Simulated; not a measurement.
# Sr2As2Ag2, PBE: a self-consistent calculation at fixed positions

Program: an electronic-structure code (development build), plane waves with its own PAW datasets. The cell is a crystal's, with a point defect. It was generated, and needn't be a real material.

## Input

Lengths are in Å, energies in eV and positions fractional. Keys for the starting density, mixing and convergence are left out.

```yaml
crystal:
  lattice:
    - [4.666829, 0.007834, -0.012088]
    - [-2.32663, 3.970893, -0.029578]
    - [-0.022129, -0.0753, 8.415973]
  atoms:
    - { symbol: Sr, position: [0.012071, 0.015029, 0.007899] }
    - { symbol: As, position: [0.99108, 0.996188, 0.499008] }
    - { symbol: Ag, position: [0.348196, 0.682387, 0.745682] }
    - { symbol: Ag, position: [0.665029, 0.332808, 0.248376] }
    - { symbol: As, position: [0.337435, 0.677435, 0.25813] }
    - { symbol: Sr, position: [0.663366, 0.335936, 0.754754] }
kpoints:
  mp_grid: { grid: [5, 5, 2], shift: [0.0, 0.5, 0.5] }
magnetization:
  spin_polarized: false
scf:
  occupations: { method: fermi_dirac, width: 0.0835 }
  lower_state_search: "off"
hamiltonian:
  pseudopotentials: { kind: paw }
  xc: pbe
basis:
  ecutwfc: 420
```

## Result

- Free energy: -31980.6468 eV per cell, -5330.1078 eV per atom (its zero depends on the PAW datasets)
- Energy extrapolated to zero smearing: -31980.5925 eV per cell
- Valence electrons: 88
- k-points at the start of the run: 25
- Spin: not polarised

Electrons near each atom are the smooth valence density's integral over a sphere (radii in Å: Sr 1.40, As 1.40, Ag 1.40). The spheres may overlap, only waves up to 11 Å⁻¹ are summed, and the values aren't ionic charges.

| Atom | Electrons |
|---|---|
| Sr 1 | 8.05 |
| As 2 | 13.65 |
| Ag 3 | 18.20 |
| Ag 4 | 18.05 |
| As 5 | 13.83 |
| Sr 6 | 8.27 |

Long-wave Fourier components of the smooth valence density, as the integral over the cell of the density times exp(-iG·r), in electrons:

| h k l | d, Å | Re | Im |
|---|---|---|---|
| 0 0 1 | 8.415 | -6.17 | -5.86 |
| 0 0 2 | 4.207 | -30.5 | -0.13 |
| 1 0 0 | 4.030 | -7.74 | -4.02 |
| 1 -1 0 | 4.019 | -6.23 | 5.02 |
| 0 1 0 | 3.974 | -4.07 | 5.76 |
| 1 0 -1 | 3.654 | -14.9 | -1.66 |
| 1 -1 1 | 3.633 | -15.6 | 1.61 |
| 1 -1 -1 | 3.620 | 4.91 | -4.19 |
| 0 1 -1 | 3.619 | 5.07 | -4.80 |
| 1 0 1 | 3.616 | 4.13 | 1.59 |
| 0 1 1 | 3.569 | -15.9 | 1.08 |
| 1 0 -2 | 2.930 | 34.8 | 4.59 |
| 0 1 -2 | 2.915 | 32.4 | -5.07 |
| 1 -1 2 | 2.913 | 33.4 | -4.30 |

This state isn't known to be the ground state.
